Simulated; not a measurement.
# O4Na4Cu4, PBE +U: a self-consistent calculation at fixed positions

Program: an electronic-structure code (development build), plane waves with its own PAW datasets. The cell matches entry 1527531 of the Crystallography Open Database, at 1.015 times its volume per atom.

## Input

Lengths are in Å, energies in eV and positions fractional. Keys for the starting density, mixing and convergence are left out.

```yaml
crystal:
  lattice:
    - [-4.45671177, 4.45671177, 2.34643111]
    - [4.45671177, -4.45671177, 2.34643111]
    - [4.45671177, 4.45671177, -2.34643111]
  atoms:
    - { symbol: O, position: [0.75, 0.93, 0.18] }
    - { symbol: O, position: [0.07, 0.25, 0.82] }
    - { symbol: O, position: [0.75, 0.57, 0.82] }
    - { symbol: O, position: [0.43, 0.25, 0.18] }
    - { symbol: Na, position: [0.25, 0.43, 0.18] }
    - { symbol: Na, position: [0.57, 0.75, 0.82] }
    - { symbol: Na, position: [0.25, 0.07, 0.82] }
    - { symbol: Na, position: [0.93, 0.75, 0.18] }
    - { symbol: Cu, position: [0.897, 0.1, 0.497] }
    - { symbol: Cu, position: [0.9, 0.397, 0.797] }
    - { symbol: Cu, position: [0.603, 0.4, 0.503] }
    - { symbol: Cu, position: [0.6, 0.103, 0.203] }
kpoints:
  mp_grid: { grid: [4, 4, 3], shift: [0.0, 0.0, 0.0] }
magnetization:
  spin_polarized: true
scf:
  occupations: { method: cold, width: 0.201 }
hamiltonian:
  pseudopotentials: { kind: paw }
  xc: pbe
  hubbard:
    projectors: all-electron-ortho-atomic
    sites: [{ species: Cu, l: d, u_eff: 4.76 }]
basis:
  ecutwfc: 420
```

## Result

- Free energy: -34714.1573 eV per cell, -2892.8464 eV per atom (its zero depends on the PAW datasets)
- Energy extrapolated to zero smearing: -34714.1573 eV per cell
- Valence electrons: 136
- k-points at the start of the run: 26
- Spin: collinear, with every site's spin moment under 0.01 μB

Electrons near each atom are the smooth valence density's integral over a sphere (radii in Å: O 0.95, Na 1.40, Cu 1.40). The spheres may overlap, only waves up to 11 Å⁻¹ are summed, and the values aren't ionic charges.

| Atom | Electrons |
|---|---|
| O 1 | 5.57 |
| O 2 | 5.57 |
| O 3 | 5.57 |
| O 4 | 5.57 |
| Na 5 | 8.50 |
| Na 6 | 8.50 |
| Na 7 | 8.50 |
| Na 8 | 8.50 |
| Cu 9 | 18.55 |
| Cu 10 | 18.55 |
| Cu 11 | 18.55 |
| Cu 12 | 18.55 |

Long-wave Fourier components of the smooth valence density, as the integral over the cell of the density times exp(-iG·r), in electrons:

| h k l | d, Å | Re | Im |
|---|---|---|---|
| 0 0 1 | 6.303 | -1.27 | 0.00 |
| 1 -1 0 | 6.303 | -1.27 | 0.00 |
| 1 -1 1 | 4.457 | -9.83 | 0.00 |
| 1 -1 -1 | 4.457 | -9.83 | 0.00 |
| 0 1 0 | 4.152 | 0.00 | -36.5 |
| 0 1 -1 | 4.152 | 0.00 | 36.5 |
| 1 0 0 | 4.152 | 0.00 | 36.5 |
| 1 0 -1 | 4.152 | 0.00 | -36.5 |
| 0 0 2 | 3.151 | -24.1 | 0.00 |
| 2 -2 0 | 3.151 | -24.1 | 0.00 |
| 2 -1 0 | 3.038 | 0.00 | 6.07 |
| 2 -1 -1 | 3.038 | 0.00 | -4.92 |
| 0 1 1 | 3.038 | 0.00 | -6.07 |
| 0 1 -2 | 3.038 | 0.00 | 4.92 |

This state isn't known to be the ground state.
